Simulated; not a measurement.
# Ge4Fe2I5S4, a composed functional +U: a self-consistent calculation at fixed positions

Program: an electronic-structure code (development build), plane waves with its own PAW datasets. The cell is a known structure type with other elements put in, then strained and with its atoms displaced. It was generated, and needn't be a real material.

## Input

Lengths are in Å, energies in eV and positions fractional. Keys for the starting density, mixing and convergence are left out.

```yaml
crystal:
  lattice:
    - [0.026932, 0.082987, 4.959671]
    - [6.828311, -6.131181, 2.40461]
    - [6.718839, 6.048642, -2.332325]
  atoms:
    - { symbol: Ge, position: [0.043005, 0.185693, 0.315609] }
    - { symbol: Ge, position: [0.218601, 0.691706, 0.17411] }
    - { symbol: Ge, position: [0.997415, 0.79494, 0.716229] }
    - { symbol: Ge, position: [0.760632, 0.289051, 0.831139] }
    - { symbol: Fe, position: [0.765994, 0.483073, 0.507053] }
    - { symbol: Fe, position: [0.259861, 0.467642, 0.522746] }
    - { symbol: I, position: [0.971169, 0.021069, 0.995353] }
    - { symbol: I, position: [0.337437, 0.062653, 0.649533] }
    - { symbol: I, position: [0.349825, 0.335654, 0.054102] }
    - { symbol: I, position: [0.744918, 0.928182, 0.336574] }
    - { symbol: I, position: [0.59358, 0.660001, 0.941435] }
    - { symbol: S, position: [0.390794, 0.692275, 0.497125] }
    - { symbol: S, position: [0.086124, 0.474868, 0.72426] }
    - { symbol: S, position: [0.591346, 0.318683, 0.496723] }
    - { symbol: S, position: [0.876775, 0.544758, 0.308408] }
kpoints:
  mp_grid: { grid: [4, 2, 2], shift: [0.0, 0.5, 0.0] }
magnetization:
  spin_polarized: false
scf:
  occupations: { method: fermi_dirac }
  lower_state_search: "off"
hamiltonian:
  pseudopotentials: { kind: paw }
  xc: { exchange: r2scan, correlation: pbesol }
  hubbard:
    projectors: all-electron-ortho-atomic
    sites: [{ species: Fe, l: d, u: 5.89, j: 0.96 }]
basis:
  ecutwfc: 500
```

## Result

- Free energy: -67524.8645 eV per cell, -4501.6576 eV per atom (its zero depends on the PAW datasets)
- Energy extrapolated to zero smearing: -67524.7987 eV per cell
- Valence electrons: 197
- k-points at the start of the run: 8
- Spin: not polarised

Electrons near each atom are the smooth valence density's integral over a sphere (radii in Å: Ge 1.40, Fe 1.40, I 1.40, S 1.32). The spheres may overlap, only waves up to 11 Å⁻¹ are summed, and the values aren't ionic charges.

| Atom | Electrons |
|---|---|
| Ge 1 | 12.17 |
| Ge 2 | 12.20 |
| Ge 3 | 12.15 |
| Ge 4 | 12.30 |
| Fe 5 | 16.45 |
| Fe 6 | 16.23 |
| I 7 | 15.08 |
| I 8 | 15.04 |
| I 9 | 15.06 |
| I 10 | 15.03 |
| I 11 | 15.05 |
| S 12 | 5.27 |
| S 13 | 5.40 |
| S 14 | 5.95 |
| S 15 | 5.39 |

Eigenvalues of the Hubbard occupation matrices (for one spin):

- Fe 5 3d: 0.26 0.33 0.83 0.96 0.98
- Fe 6 3d: 0.20 0.28 0.92 0.95 0.98

Long-wave Fourier components of the smooth valence density, as its integral over the cell times exp(-iG·r), in electrons:

| h k l | d, Å | Re | Im |
|---|---|---|---|
| 0 1 0 | 9.148 | -16.1 | -5.28 |
| 0 0 1 | 9.030 | -11.7 | 3.62 |
| 0 1 1 | 6.773 | 16.8 | 0.03 |
| 0 1 -1 | 6.128 | 11.2 | 6.07 |
| 1 1 0 | 4.672 | 13.4 | 5.42 |
| 1 0 0 | 4.652 | 12.5 | -1.36 |
| 1 0 -1 | 4.639 | 1.12 | 5.82 |
| 0 2 0 | 4.574 | 10.1 | 0.46 |
| 1 1 -1 | 4.541 | 14.6 | 1.87 |
| 0 0 2 | 4.515 | 20.3 | 1.32 |
| 0 2 1 | 4.255 | -37.0 | -9.39 |
| 0 1 2 | 4.219 | -26.5 | -4.97 |
| 0 2 -1 | 3.926 | -27.4 | -10.3 |
| 0 1 -2 | 3.897 | -33.8 | -15.4 |

A later search on this cell and these settings reached a state 1.5 meV per atom lower, so the state above isn't the ground state.
